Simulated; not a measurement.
# Ir2B2Cd, PBE with spin-orbit coupling: a self-consistent calculation at fixed positions

Program: an electronic-structure code (development build), plane waves with its own PAW datasets. The cell is a known structure type with other elements put in, then strained and with its atoms displaced. It was generated, and needn't be a real material.

## Input

Lengths are in Å, energies in eV and positions fractional. Keys for the starting density, mixing and convergence are left out.

```yaml
crystal:
  lattice:
    - [-0.000227, 3.106105, -0.021307]
    - [3.120413, -0.000227, -0.000253]
    - [1.560631, 1.598316, -6.599025]
  atoms:
    - { symbol: Ir, position: [0.355721, 0.38092, 0.261316], spin: 1, spin_axis: [0.22401, 0.22942, -0.9472] }
    - { symbol: Ir, position: [0.551362, 0.646758, 0.771969], spin: 1, spin_axis: [0.22401, 0.22942, -0.9472] }
    - { symbol: B, position: [0.720271, 0.197956, 0.549686] }
    - { symbol: B, position: [0.277155, 0.757623, 0.505975] }
    - { symbol: Cd, position: [0.991408, 0.059875, 0.980846] }
kpoints:
  mp_grid: { grid: [6, 6, 3], shift: [0.5, 0.0, 0.5] }
magnetization:
  noncollinear: true
  spin_orbit: true
scf:
  occupations: { method: fermi_dirac }
hamiltonian:
  pseudopotentials: { kind: paw_fr }
  xc: pbe
basis:
  ecutwfc: 420
```

## Result

- Free energy: -32501.9650 eV per cell, -6500.3930 eV per atom (its zero depends on the PAW datasets)
- Energy extrapolated to zero smearing: -32501.9459 eV per cell
- Valence electrons: 60
- k-points at the start of the run: 108
- Spin: spinor wavefunctions, with every site's spin moment under 0.01 μB

Electrons near each atom are the smooth valence density's integral over a sphere (radii in Å: Ir 1.40, B 1.15, Cd 1.40). The spheres may overlap, only waves up to 11 Å⁻¹ are summed, and the values aren't ionic charges.

| Atom | Electrons |
|---|---|
| Ir 1 | 15.89 |
| Ir 2 | 16.40 |
| B 3 | 2.89 |
| B 4 | 2.81 |
| Cd 5 | 19.27 |

Long-wave Fourier components of the smooth valence density, as its integral over the cell times exp(-iG·r), in electrons:

| h k l | d, Å | Re | Im |
|---|---|---|---|
| 0 0 1 | 6.588 | 14.1 | 2.93 |
| 0 0 2 | 3.294 | -4.61 | 6.92 |
| 0 1 1 | 3.037 | -2.06 | -0.53 |
| 0 1 0 | 3.036 | -0.26 | -3.71 |
| 1 0 1 | 3.032 | 1.64 | 0.02 |
| 1 0 0 | 3.014 | -2.58 | -3.93 |
| 1 0 2 | 2.552 | 24.4 | 4.44 |
| 0 1 2 | 2.544 | 21.3 | -4.59 |
| 0 1 -1 | 2.543 | 21.6 | -5.64 |
| 1 0 -1 | 2.520 | 20.6 | 2.84 |
| 1 -1 0 | 2.201 | 20.2 | 9.34 |
| 1 1 1 | 2.201 | 22.1 | -0.70 |
| 0 0 3 | 2.196 | 7.67 | 4.51 |
| 1 -1 1 | 2.094 | 6.99 | 4.10 |

This state isn't known to be the ground state.
